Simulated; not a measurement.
# AlFe, HSE06: a self-consistent calculation at fixed positions

Program: an electronic-structure code (development build), plane waves with its own PAW datasets. The cell is a crystal's, with a point defect. It was generated, and needn't be a real material.

## Input

Lengths are in Å, energies in eV and positions fractional. Keys for the starting density, mixing and convergence are left out.

```yaml
crystal:
  lattice:
    - [2.888409, -0.050634, -0.065807]
    - [-0.050634, 2.91368, 0.010742]
    - [-0.065807, 0.010742, 2.999773]
  atoms:
    - { symbol: Al, position: [0.499307, 0.505773, 0.478751] }
    - { symbol: Fe, position: [0.015707, 0.009878, 0.004747] }
kpoints:
  mp_grid: { grid: [5, 4, 4], shift: [0, 0, 0] }
magnetization:
  spin_polarized: false
scf:
  occupations: { method: fermi_dirac }
hamiltonian:
  pseudopotentials: { kind: paw }
  xc: hse06
basis:
  ecutwfc: 420
```

## Result

The hybrid ran on the mesh above. Its free energy and density were then corrected to a 6×6×6 mesh, by adding the change that a PBE run showed between the two meshes.

- Free energy: -5016.0881 eV per cell, -2508.0441 eV per atom (its zero depends on the PAW datasets)
- Valence electrons: 19
- k-points at the start of the run: 42
- Spin: not polarised

Electrons near each atom are the smooth valence density's integral over a sphere (radii in Å: Al 1.40, Fe 1.40). The spheres may overlap, only waves up to 11 Å⁻¹ are summed, and the values aren't ionic charges.

| Atom | Electrons |
|---|---|
| Al 1 | 2.52 |
| Fe 2 | 15.97 |

Long-wave Fourier components of the smooth valence density, as its integral over the cell times exp(-iG·r), in electrons:

| h k l | d, Å | Re | Im |
|---|---|---|---|
| 0 0 1 | 2.998 | 11.0 | -0.44 |
| 0 1 0 | 2.912 | 10.8 | -0.69 |
| 1 0 0 | 2.885 | 10.8 | -1.13 |
| 1 0 -1 | 2.126 | 8.77 | -0.60 |
| 0 1 1 | 2.095 | 8.60 | -0.81 |
| 1 -1 0 | 2.086 | 8.61 | -0.32 |
| 0 1 -1 | 2.082 | 8.58 | -0.26 |
| 1 0 1 | 2.034 | 8.29 | -1.10 |
| 1 1 0 | 2.015 | 8.19 | -1.34 |
| 1 -1 -1 | 1.742 | 7.40 | -0.06 |
| 1 1 -1 | 1.693 | 7.10 | -0.94 |
| 1 -1 1 | 1.684 | 7.09 | -0.43 |
| 1 1 1 | 1.652 | 6.83 | -1.27 |
| 0 0 2 | 1.499 | 5.77 | -0.38 |

This state isn't known to be the ground state.
